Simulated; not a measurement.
# Ti4As2O10, PBE +U: a self-consistent calculation at fixed positions

Program: an electronic-structure code (development build), plane waves with its own PAW datasets. The cell is a known structure type with other elements put in, at an estimated volume. It was generated, and needn't be a real material.

## Input

Lengths are in Å, energies in eV and positions fractional. Keys for the starting density, mixing and convergence are left out.

```yaml
crystal:
  lattice:
    - [5.91273876, 0.0, 0.0]
    - [1.55420867, 6.62641538, 0.0]
    - [-0.22987684, -1.4390977, 5.53966822]
  atoms:
    - { symbol: Ti, position: [0.7499, 0.5008, 0.3925] }
    - { symbol: Ti, position: [0.2501, 0.4992, 0.6075] }
    - { symbol: Ti, position: [0.2647, 0.1869, 0.0214] }
    - { symbol: Ti, position: [0.7353, 0.8131, 0.9786] }
    - { symbol: As, position: [0.7518, 0.276, 0.8316] }
    - { symbol: As, position: [0.2482, 0.724, 0.1684] }
    - { symbol: O, position: [0.032, 0.14, 0.764] }
    - { symbol: O, position: [0.968, 0.86, 0.236] }
    - { symbol: O, position: [0.612, 0.125, 0.942] }
    - { symbol: O, position: [0.388, 0.875, 0.058] }
    - { symbol: O, position: [0.614, 0.333, 0.581] }
    - { symbol: O, position: [0.386, 0.667, 0.419] }
    - { symbol: O, position: [0.253, 0.498, 0.956] }
    - { symbol: O, position: [0.747, 0.502, 0.044] }
    - { symbol: O, position: [0.112, 0.302, 0.353] }
    - { symbol: O, position: [0.888, 0.698, 0.647] }
kpoints:
  mp_grid: { grid: [3, 3, 3], shift: [0.5, 0.0, 0.5] }
magnetization:
  spin_polarized: true
scf:
  occupations: { method: fermi_dirac }
hamiltonian:
  pseudopotentials: { kind: paw }
  xc: pbe
  hubbard:
    projectors: atomic
    sites: [{ species: Ti, l: d, u: 7.46, j: 0.67 }]
basis:
  ecutwfc: 420
```

## Result

- Free energy: -25369.3274 eV per cell, -1585.5830 eV per atom (its zero depends on the PAW datasets)
- Energy extrapolated to zero smearing: -25369.3268 eV per cell
- Valence electrons: 138
- k-points at the start of the run: 14
- Spin: collinear
- Total spin moment of the cell: about 6.0 μB

Electrons near each atom are the smooth valence density's integral over a sphere (radii in Å: Ti 1.40, As 1.40, O 0.95). The spheres may overlap, only waves up to 11 Å⁻¹ are summed, and the values aren't ionic charges. The spin moments are the program's own, from other spheres that don't overlap.

| Atom | Electrons | Spin moment, μB |
|---|---|---|
| Ti 1 | 11.05 | 0.88 |
| Ti 2 | 11.05 | 0.88 |
| Ti 3 | 11.23 | 1.23 |
| Ti 4 | 11.23 | 1.23 |
| As 5 | 16.64 | 0.01 |
| As 6 | 16.64 | 0.01 |
| O 7 | 5.78 | 0.00 |
| O 8 | 5.78 | 0.00 |
| O 9 | 5.86 | -0.01 |
| O 10 | 5.86 | -0.01 |
| O 11 | 5.84 | 0.00 |
| O 12 | 5.84 | 0.00 |
| O 13 | 5.87 | -0.01 |
| O 14 | 5.87 | -0.01 |
| O 15 | 5.69 | -0.15 |
| O 16 | 5.69 | -0.15 |

Long-wave Fourier components of the smooth valence density, as its integral over the cell times exp(-iG·r), in electrons:

| h k l | d, Å | Re | Im |
|---|---|---|---|
| 0 1 0 | 6.413 | -22.2 | 0.00 |
| 1 0 0 | 5.755 | 1.12 | 0.00 |
| 0 0 1 | 5.540 | 22.4 | 0.00 |
| 1 1 0 | 4.864 | 11.0 | 0.00 |
| 0 1 -1 | 4.837 | -2.14 | 0.00 |
| 1 0 1 | 4.029 | -24.0 | 0.00 |
| 1 1 -1 | 4.020 | 2.43 | 0.00 |
| 1 0 -1 | 3.954 | 11.4 | 0.00 |
| 1 -1 0 | 3.871 | -6.74 | 0.00 |
| 0 1 1 | 3.752 | 45.3 | 0.00 |
| 1 -1 1 | 3.451 | -9.50 | 0.00 |
| 1 1 1 | 3.374 | -18.5 | 0.00 |
| 0 2 0 | 3.207 | -19.5 | 0.00 |
| 0 2 -1 | 3.139 | -20.0 | 0.00 |

This state isn't known to be the ground state.
